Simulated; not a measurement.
# AsRh2, a composed functional: a self-consistent calculation at fixed positions

Program: an electronic-structure code (development build), plane waves with its own PAW datasets. The cell is a known structure type with other elements put in, at an estimated volume. It was generated, and needn't be a real material.

## Input

Lengths are in Å, energies in eV and positions fractional. Keys for the starting density, mixing and convergence are left out.

```yaml
crystal:
  lattice:
    - [0.0, 2.842775, 2.842775]
    - [2.842775, 0.0, 2.842775]
    - [2.842775, 2.842775, 0.0]
  atoms:
    - { symbol: As, position: [0.0, 0.0, 0.0] }
    - { symbol: Rh, position: [0.25, 0.25, 0.25] }
    - { symbol: Rh, position: [0.75, 0.75, 0.75] }
kpoints:
  mp_grid: { grid: [6, 6, 6], shift: [0.0, 0.0, 0.0] }
magnetization:
  spin_polarized: false
scf:
  occupations: { method: methfessel_paxton, width: 0.0225 }
  lower_state_search: "off"
hamiltonian:
  pseudopotentials: { kind: paw }
  xc: { exchange: { pbe: 0.45, b88: 0.55 }, correlation: pbe }
basis:
  ecutwfc: 420
```

## Result

- Free energy: -17687.9234 eV per cell, -5895.9745 eV per atom (its zero depends on the PAW datasets)
- Energy extrapolated to zero smearing: -17687.9233 eV per cell
- Valence electrons: 49
- k-points at the start of the run: 16
- Spin: not polarised

Electrons near each atom are the smooth valence density's integral over a sphere (radii in Å: As 1.40, Rh 1.40). The spheres may overlap, only waves up to 11 Å⁻¹ are summed, and the values aren't ionic charges.

| Atom | Electrons |
|---|---|
| As 1 | 14.78 |
| Rh 2 | 16.49 |
| Rh 3 | 16.49 |

Long-wave Fourier components of the smooth valence density, as its integral over the cell times exp(-iG·r), in electrons:

| h k l | d, Å | Re | Im |
|---|---|---|---|
| 0 0 1 | 3.283 | 10.6 | 0.00 |
| 0 1 0 | 3.283 | 10.6 | 0.00 |
| 1 0 0 | 3.283 | 10.6 | 0.00 |
| 1 1 1 | 3.283 | 10.6 | 0.00 |
| 0 1 1 | 2.843 | -10.8 | 0.00 |
| 1 0 1 | 2.843 | -10.8 | 0.00 |
| 1 1 0 | 2.843 | -10.8 | 0.00 |
| 0 1 -1 | 2.010 | 20.6 | 0.00 |
| 1 0 -1 | 2.010 | 20.6 | 0.00 |
| 1 1 2 | 2.010 | 20.6 | 0.00 |
| 1 -1 0 | 2.010 | 20.6 | 0.00 |
| 1 2 1 | 2.010 | 20.6 | 0.00 |
| 2 1 1 | 2.010 | 20.6 | 0.00 |
| 0 1 2 | 1.714 | 5.95 | 0.00 |

This state isn't known to be the ground state.
